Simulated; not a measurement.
# Ag4Eu2, PBE: a self-consistent calculation at fixed positions

Program: an electronic-structure code (development build), plane waves with its own PAW datasets. The cell is a known structure type with other elements put in, at an estimated volume. It was generated, and needn't be a real material.

## Input

Lengths are in Å, energies in eV and positions fractional. Keys for the starting density, mixing and convergence are left out.

```yaml
crystal:
  lattice:
    - [0.0, 4.254999, 4.254999]
    - [4.254999, 0.0, 4.254999]
    - [4.254999, 4.254999, 0.0]
  atoms:
    - { symbol: Ag, position: [0.625, 0.625, 0.625] }
    - { symbol: Ag, position: [0.125, 0.625, 0.625] }
    - { symbol: Ag, position: [0.625, 0.625, 0.125] }
    - { symbol: Ag, position: [0.625, 0.125, 0.625] }
    - { symbol: Eu, position: [0.0, 0.0, 0.0] }
    - { symbol: Eu, position: [0.25, 0.25, 0.25] }
kpoints:
  mp_grid: { grid: [4, 4, 4], shift: [0.0, 0.0, 0.0] }
magnetization:
  spin_polarized: false
scf:
  occupations: { method: cold, width: 0.0109 }
  lower_state_search: "off"
hamiltonian:
  pseudopotentials: { kind: paw }
  xc: pbe
basis:
  ecutwfc: 420
```

## Result

- Free energy: -47881.6964 eV per cell, -7980.2827 eV per atom (its zero depends on the PAW datasets)
- Energy extrapolated to zero smearing: -47881.6944 eV per cell
- Valence electrons: 110
- k-points at the start of the run: 8
- Spin: not polarised

Electrons near each atom are the smooth valence density's integral over a sphere (radii in Å: Ag 1.40, Eu 1.40). The spheres may overlap, only waves up to 11 Å⁻¹ are summed, and the values aren't ionic charges.

| Atom | Electrons |
|---|---|
| Ag 1 | 17.97 |
| Ag 2 | 17.97 |
| Ag 3 | 17.97 |
| Ag 4 | 17.97 |
| Eu 5 | 14.67 |
| Eu 6 | 14.67 |

Long-wave Fourier components of the smooth valence density, as its integral over the cell times exp(-iG·r), in electrons:

| h k l | d, Å | Re | Im |
|---|---|---|---|
| 0 0 1 | 4.913 | -9.68 | 9.68 |
| 0 1 0 | 4.913 | -9.68 | 9.68 |
| 1 0 0 | 4.913 | -9.68 | 9.68 |
| 1 1 1 | 4.913 | -9.68 | -9.68 |
| 0 1 -1 | 3.009 | 19.2 | 0.00 |
| 1 0 -1 | 3.009 | 19.2 | 0.00 |
| 1 1 2 | 3.009 | 19.2 | 0.00 |
| 1 2 1 | 3.009 | 19.2 | 0.00 |
| 1 -1 0 | 3.009 | 19.2 | 0.00 |
| 2 1 1 | 3.009 | 19.2 | 0.00 |
| 1 1 -1 | 2.566 | 24.0 | -24.0 |
| 1 2 0 | 2.566 | 24.0 | 24.0 |
| 2 1 0 | 2.566 | 24.0 | 24.0 |
| 2 2 1 | 2.566 | 24.0 | -24.0 |

A later search on this cell and these settings reached a state 32 meV per atom lower, so the state above isn't the ground state.
